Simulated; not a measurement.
# EuF3Rb, r2SCAN: a self-consistent calculation at fixed positions

Program: an electronic-structure code (development build), plane waves with its own PAW datasets. The cell is a known structure type with other elements put in, at an estimated volume. It was generated, and needn't be a real material.

## Input

Lengths are in Å, energies in eV and positions fractional. Keys for the starting density, mixing and convergence are left out.

```yaml
crystal:
  lattice:
    - [4.88946508, 0.0, 0.0]
    - [0.0, 4.88946508, 0.0]
    - [0.0, 0.0, 4.88946508]
  atoms:
    - { symbol: Eu, position: [0.0, 0.0, 0.0], spin: 7.0 }
    - { symbol: F, position: [0.5, 0.0, 0.0] }
    - { symbol: F, position: [0.0, 0.5, 0.0] }
    - { symbol: F, position: [0.0, 0.0, 0.5] }
    - { symbol: Rb, position: [0.5, 0.5, 0.5] }
kpoints:
  mp_grid: { grid: [4, 4, 4], shift: [0.5, 0.5, 0.5] }
magnetization:
  spin_polarized: true
scf:
  occupations: { method: gaussian, width: 0.0107 }
hamiltonian:
  pseudopotentials: { kind: paw }
  xc: r2scan
basis:
  ecutwfc: 500
```

## Result

- Free energy: -14496.2731 eV per cell, -2899.2546 eV per atom (its zero depends on the PAW datasets)
- Energy extrapolated to zero smearing: -14496.2729 eV per cell
- Valence electrons: 47
- k-points at the start of the run: 32 (the crystal's symmetry wasn't imposed)
- Spin: collinear
- Total spin moment of the cell: about 7.0 μB

Electrons near each atom are the smooth valence density's integral over a sphere (radii in Å: Eu 1.40, F 0.96, Rb 1.40). The spheres may overlap, only waves up to 11 Å⁻¹ are summed, and the values aren't ionic charges. The spin moments are the program's own, from other spheres that don't overlap.

| Atom | Electrons | Spin moment, μB |
|---|---|---|
| Eu 1 | 14.84 | 6.73 |
| F 2 | 6.71 | -0.01 |
| F 3 | 6.71 | -0.01 |
| F 4 | 6.71 | -0.01 |
| Rb 5 | 7.42 | 0.01 |

Long-wave Fourier components of the smooth valence density, as its integral over the cell times exp(-iG·r), in electrons:

| h k l | d, Å | Re | Im |
|---|---|---|---|
| 0 0 1 | 4.889 | 13.5 | 0.00 |
| 0 1 0 | 4.889 | 13.5 | 0.00 |
| 1 0 0 | 4.889 | 13.5 | 0.00 |
| 0 1 1 | 3.457 | 9.89 | 0.00 |
| 0 1 -1 | 3.457 | 9.90 | 0.00 |
| 1 0 1 | 3.457 | 9.89 | 0.00 |
| 1 0 -1 | 3.457 | 9.90 | 0.00 |
| 1 1 0 | 3.457 | 9.90 | 0.00 |
| 1 -1 0 | 3.457 | 9.89 | 0.00 |
| 1 1 1 | 2.823 | -10.6 | 0.00 |
| 1 1 -1 | 2.823 | -10.6 | 0.00 |
| 1 -1 1 | 2.823 | -10.6 | 0.00 |
| 1 -1 -1 | 2.823 | -10.6 | 0.00 |
| 0 0 2 | 2.445 | 25.7 | 0.00 |

This state isn't known to be the ground state.
